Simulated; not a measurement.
# CsClF, a composed functional: a self-consistent calculation at fixed positions

Program: an electronic-structure code (development build), plane waves with its own PAW datasets. The system is an isolated atom, molecule or cluster in a periodic box.

## Input

Lengths are in Å, energies in eV and positions fractional. Keys for the starting density, mixing and convergence are left out.

```yaml
crystal:
  lattice:
    - [14.792322, 0.0, 0.0]
    - [0.0, 14.792322, 0.0]
    - [0.0, 0.0, 14.792322]
  atoms:
    - { symbol: Cs, position: [0.5, 0.5, 0.5] }
    - { symbol: Cl, position: [0.5, 0.5, 0.71073807] }
    - { symbol: F, position: [0.5, 0.5, 0.304730557] }
kpoints:
  mp_grid: { grid: [1, 1, 1], shift: [0, 0, 0] }
magnetization:
  spin_polarized: false
scf:
  occupations: { method: fermi_dirac }
hamiltonian:
  pseudopotentials: { kind: paw }
  xc: { exchange: pbesol, correlation: pbesol, exx: { coeff: 0.42 } }
total_charge: 1
basis:
  ecutwfc: 420
```

## Result

- Free energy: -7496.3526 eV per cell, -2498.7842 eV per atom (its zero depends on the PAW datasets)
- Valence electrons: 22
- k-points at the start of the run: 1
- Spin: not polarised

Electrons near each atom are the smooth valence density's integral over a sphere (radii in Å: Cs 1.40, Cl 1.28, F 0.96). The spheres may overlap, only waves up to 11 Å⁻¹ are summed, and the values aren't ionic charges.

| Atom | Electrons |
|---|---|
| Cs 1 | 6.59 |
| Cl 2 | 5.74 |
| F 3 | 6.38 |

Long-wave Fourier components of the smooth valence density, as its integral over the cell times exp(-iG·r), in electrons:

| h k l | d, Å | Re | Im |
|---|---|---|---|
| 0 0 1 | 14.792 | -11.8 | -0.23 |
| 0 1 0 | 14.792 | -21.4 | 0.00 |
| 1 0 0 | 14.792 | -21.4 | 0.00 |
| 0 1 1 | 10.460 | 11.4 | 0.34 |
| 0 1 -1 | 10.460 | 11.4 | -0.34 |
| 1 0 1 | 10.460 | 11.4 | 0.34 |
| 1 0 -1 | 10.460 | 11.4 | -0.34 |
| 1 1 0 | 10.460 | 20.8 | 0.00 |
| 1 -1 0 | 10.460 | 20.8 | 0.00 |
| 1 1 1 | 8.540 | -11.0 | -0.45 |
| 1 1 -1 | 8.540 | -11.0 | 0.45 |
| 1 -1 1 | 8.540 | -11.0 | -0.45 |
| 1 -1 -1 | 8.540 | -11.0 | 0.45 |
| 0 0 2 | 7.396 | -3.83 | 1.33 |

This state isn't known to be the ground state.
